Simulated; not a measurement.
# CrOS2, r2SCAN: a self-consistent calculation at fixed positions

Program: an electronic-structure code (development build), plane waves with its own PAW datasets. The system is an isolated atom, molecule or cluster in a periodic box.

## Input

Lengths are in Å, energies in eV and positions fractional. Keys for the starting density, mixing and convergence are left out.

```yaml
crystal:
  lattice:
    - [12.648322, 0.0, 0.0]
    - [0.0, 14.885883, 0.0]
    - [0.0, 0.0, 15.821691]
  atoms:
    - { symbol: Cr, position: [0.502853354, 0.517458919, 0.495970615], spin: 3 }
    - { symbol: O, position: [0.471852724, 0.400926516, 0.493455879] }
    - { symbol: S, position: [0.528147276, 0.579726215, 0.622787149] }
    - { symbol: S, position: [0.517694357, 0.599073484, 0.377212851] }
kpoints:
  mp_grid: { grid: [1, 1, 1], shift: [0.0, 0.0, 0.0] }
magnetization:
  spin_polarized: true
scf:
  occupations: { method: fermi_dirac }
hamiltonian:
  pseudopotentials: { kind: paw }
  xc: r2scan
basis:
  ecutwfc: 500
```

## Result

- Free energy: -5759.1706 eV per cell, -1439.7926 eV per atom (its zero depends on the PAW datasets)
- Energy extrapolated to zero smearing: -5759.1643 eV per cell
- Valence electrons: 32
- k-points at the start of the run: 1
- Spin: collinear
- Total spin moment of the cell: about 0.0 μB

Electrons near each atom are the smooth valence density's integral over a sphere (radii in Å: Cr 1.40, O 0.95, S 1.32). The spheres may overlap, only waves up to 11 Å⁻¹ are summed, and the values aren't ionic charges. The spin moments are the program's own, from other spheres that don't overlap.

| Atom | Electrons | Spin moment, μB |
|---|---|---|
| Cr 1 | 13.62 | 1.90 |
| O 2 | 5.43 | -0.59 |
| S 3 | 5.02 | -0.61 |
| S 4 | 5.02 | -0.61 |

Long-wave Fourier components of the smooth valence density, as its integral over the cell times exp(-iG·r), in electrons:

| h k l | d, Å | Re | Im |
|---|---|---|---|
| 0 0 1 | 15.822 | -28.0 | -0.59 |
| 0 1 0 | 14.886 | -28.1 | 4.09 |
| 1 0 0 | 12.648 | -30.7 | 0.81 |
| 0 1 1 | 10.842 | 25.1 | -1.95 |
| 0 1 -1 | 10.842 | 24.5 | -2.51 |
| 1 0 1 | 9.879 | 26.6 | 0.29 |
| 1 0 -1 | 9.879 | 27.2 | -0.94 |
| 1 1 0 | 9.639 | 25.5 | -4.55 |
| 1 -1 0 | 9.639 | 28.5 | 3.09 |
| 1 1 1 | 8.232 | -22.7 | 2.04 |
| 1 1 -1 | 8.232 | -22.7 | 2.76 |
| 1 -1 1 | 8.232 | -24.6 | -2.00 |
| 1 -1 -1 | 8.232 | -25.7 | -1.48 |
| 0 0 2 | 7.911 | 18.9 | 1.13 |

This state isn't known to be the ground state.
